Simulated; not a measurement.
# Rh4Si4, PBE: a self-consistent calculation at fixed positions

Program: an electronic-structure code (development build), plane waves with its own PAW datasets. The cell is strained, with displaced atoms. It was generated, and needn't be a real material.

## Input

Lengths are in Å, energies in eV and positions fractional. Keys for the starting density, mixing and convergence are left out.

```yaml
crystal:
  lattice:
    - [4.714917, -0.027853, -0.028664]
    - [-0.027731, 4.624976, 0.041506]
    - [2.197447, 0.032069, 5.013278]
  atoms:
    - { symbol: Rh, position: [0.17111, 0.85147, 0.106893] }
    - { symbol: Rh, position: [0.278257, 0.307325, 0.428368] }
    - { symbol: Rh, position: [0.784633, 0.127119, 0.928142] }
    - { symbol: Rh, position: [0.672201, 0.66798, 0.591858] }
    - { symbol: Si, position: [0.201961, 0.825575, 0.615024] }
    - { symbol: Si, position: [0.28451, 0.37207, 0.893073] }
    - { symbol: Si, position: [0.799405, 0.156659, 0.351163] }
    - { symbol: Si, position: [0.707705, 0.619202, 0.094899] }
kpoints:
  mp_grid: { grid: [4, 4, 4], shift: [0.0, 0.0, 0.0] }
magnetization:
  spin_polarized: false
scf:
  occupations: { method: fermi_dirac }
  lower_state_search: "off"
hamiltonian:
  pseudopotentials: { kind: paw }
  xc: pbe
basis:
  ecutwfc: 420
```

## Result

- Free energy: -28159.8460 eV per cell, -3519.9808 eV per atom (its zero depends on the PAW datasets)
- Energy extrapolated to zero smearing: -28159.8242 eV per cell
- Valence electrons: 84
- k-points at the start of the run: 36
- Spin: not polarised

Electrons near each atom are the smooth valence density's integral over a sphere (radii in Å: Rh 1.40, Si 1.40). The spheres may overlap, only waves up to 11 Å⁻¹ are summed, and the values aren't ionic charges.

| Atom | Electrons |
|---|---|
| Rh 1 | 16.62 |
| Rh 2 | 16.54 |
| Rh 3 | 16.61 |
| Rh 4 | 16.58 |
| Si 5 | 3.76 |
| Si 6 | 3.69 |
| Si 7 | 3.90 |
| Si 8 | 3.67 |

Long-wave Fourier components of the smooth valence density, as its integral over the cell times exp(-iG·r), in electrons:

| h k l | d, Å | Re | Im |
|---|---|---|---|
| 0 0 1 | 5.026 | -0.13 | -1.29 |
| 0 1 0 | 4.624 | 5.28 | 0.33 |
| 1 0 0 | 4.329 | 0.87 | -0.09 |
| 1 0 1 | 4.205 | -6.46 | -0.29 |
| 0 1 1 | 3.434 | 17.5 | -1.53 |
| 0 1 -1 | 3.373 | 20.2 | 3.30 |
| 1 -1 0 | 3.189 | 11.8 | 1.07 |
| 1 1 0 | 3.132 | 6.06 | 0.64 |
| 1 -1 1 | 3.115 | -34.3 | 0.62 |
| 1 1 1 | 3.107 | 31.4 | 4.58 |
| 1 0 -1 | 2.780 | 27.4 | 7.50 |
| 1 0 2 | 2.683 | -1.13 | 1.27 |
| 0 0 2 | 2.513 | 17.1 | -2.95 |
| 1 -1 -1 | 2.406 | -14.0 | -2.09 |

This state isn't known to be the ground state.
